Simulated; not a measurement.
# Cu2Al2O4, r2SCAN: a self-consistent calculation at fixed positions

Program: an electronic-structure code (development build), plane waves with its own PAW datasets. The cell matches entry 1531583 of the Crystallography Open Database, at 1.044 times its volume per atom.

## Input

Lengths are in Å, energies in eV and positions fractional. Keys for the starting density, mixing and convergence are left out.

```yaml
crystal:
  lattice:
    - [2.85930851, 0.0, 0.0]
    - [-1.42965425, 2.47623826, 0.0]
    - [0.0, 0.0, 11.43388685]
  atoms:
    - { symbol: Cu, position: [0.3333, 0.6667, 0.25] }
    - { symbol: Cu, position: [0.6666, 0.3333, 0.75] }
    - { symbol: Al, position: [0.0, 0.0, 0.0] }
    - { symbol: Al, position: [0.0, 0.0, 0.5] }
    - { symbol: O, position: [0.3333, 0.6667, 0.0843] }
    - { symbol: O, position: [0.6666, 0.3333, 0.5843] }
    - { symbol: O, position: [0.3333, 0.6667, 0.4157] }
    - { symbol: O, position: [0.6667, 0.3334, 0.9157] }
kpoints:
  mp_grid: { grid: [7, 7, 2], shift: [0.0, 0.0, 0.5] }
magnetization:
  spin_polarized: false
scf:
  occupations: { method: cold, width: 0.2392 }
hamiltonian:
  pseudopotentials: { kind: paw }
  xc: r2scan
basis:
  ecutwfc: 500
```

## Result

- Free energy: -16625.4935 eV per cell, -2078.1867 eV per atom (its zero depends on the PAW datasets)
- Energy extrapolated to zero smearing: -16625.4935 eV per cell
- Valence electrons: 68
- k-points at the start of the run: 49
- Spin: not polarised

Electrons near each atom are the smooth valence density's integral over a sphere (radii in Å: Cu 1.40, Al 1.40, O 0.95). The spheres may overlap, only waves up to 11 Å⁻¹ are summed, and the values aren't ionic charges.

| Atom | Electrons |
|---|---|
| Cu 1 | 18.80 |
| Cu 2 | 18.80 |
| Al 3 | 3.87 |
| Al 4 | 3.87 |
| O 5 | 5.90 |
| O 6 | 5.90 |
| O 7 | 5.90 |
| O 8 | 5.90 |

Long-wave Fourier components of the smooth valence density, as its integral over the cell times exp(-iG·r), in electrons:

| h k l | d, Å | Re | Im |
|---|---|---|---|
| 0 0 2 | 5.717 | -20.3 | 0.00 |
| 0 0 4 | 2.858 | 20.2 | 0.00 |
| 0 1 0 | 2.476 | -20.8 | 0.00 |
| 1 0 0 | 2.476 | -20.8 | -0.01 |
| 1 -1 0 | 2.476 | -20.8 | -0.01 |
| 0 1 1 | 2.420 | 29.2 | 0.00 |
| 0 1 -1 | 2.420 | -29.2 | 0.00 |
| 1 0 1 | 2.420 | -29.2 | -0.01 |
| 1 0 -1 | 2.420 | 29.2 | 0.01 |
| 1 -1 1 | 2.420 | 29.2 | 0.01 |
| 1 -1 -1 | 2.420 | -29.2 | -0.01 |
| 0 1 2 | 2.272 | 9.00 | 0.00 |
| 0 1 -2 | 2.272 | 9.00 | 0.00 |
| 1 0 2 | 2.272 | 9.01 | 0.01 |

This state isn't known to be the ground state.
